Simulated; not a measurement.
# C, Hartree-Fock: a self-consistent calculation at fixed positions

Program: an electronic-structure code (development build), plane waves with its own PAW datasets. The cell is a known structure type with other elements put in, then strained and with its atoms displaced. It was generated, and needn't be a real material.

## Input

Lengths are in Å, energies in eV and positions fractional. Keys for the starting density, mixing and convergence are left out.

```yaml
crystal:
  lattice:
    - [-1.319153, 1.260526, 1.025941]
    - [1.313208, -1.278711, 1.040806]
    - [1.29821, 1.257767, -1.048027]
  atoms:
    - { symbol: C, position: [0.921318, 0.023493, 0.896704] }
kpoints:
  mp_grid: { grid: [7, 7, 6], shift: [0, 0, 0] }
magnetization:
  spin_polarized: false
scf:
  occupations: { method: methfessel_paxton, width: 0.0709 }
hamiltonian:
  pseudopotentials: { kind: paw }
  xc: hf
basis:
  ecutwfc: 420
```

## Result

The hybrid ran on the mesh above. Its free energy and density were then corrected to a 11×11×10 mesh, by adding the change that a PBE run showed between the two meshes.

- Free energy: -239.1836 eV per cell, -239.1836 eV per atom (its zero depends on the PAW datasets)
- Valence electrons: 4
- k-points at the start of the run: 148
- Spin: not polarised

Electrons near each atom are the smooth valence density's integral over a sphere (radii in Å: C 1.06). The spheres may overlap, only waves up to 11 Å⁻¹ are summed, and the values aren't ionic charges.

| Atom | Electrons |
|---|---|
| C 1 | 3.44 |

Long-wave Fourier components of the smooth valence density, as its integral over the cell times exp(-iG·r), in electrons:

| h k l | d, Å | Re | Im |
|---|---|---|---|
| 1 -1 0 | 1.827 | 0.64 | 0.48 |
| 0 0 1 | 1.798 | 0.59 | 0.45 |
| 1 0 -1 | 1.625 | 0.53 | -0.08 |
| 0 1 0 | 1.616 | 0.51 | -0.08 |
| 0 1 -1 | 1.611 | 0.38 | -0.38 |
| 1 0 0 | 1.584 | 0.41 | 0.22 |
| 1 -1 -1 | 1.306 | 0.11 | 0.00 |
| 1 -1 1 | 1.259 | 0.03 | 0.09 |
| 0 0 2 | 0.899 | -0.01 | -0.03 |
| 2 0 -1 | 0.896 | -0.02 | -0.01 |
| 1 1 0 | 0.889 | -0.02 | -0.01 |
| 2 -2 -1 | 0.827 | -0.04 | -0.03 |
| 1 -1 -2 | 0.819 | -0.04 | 0.03 |
| 2 0 -2 | 0.812 | -0.03 | 0.01 |

A later search on this cell and these settings reached a lower state, so the state above isn't the ground state.
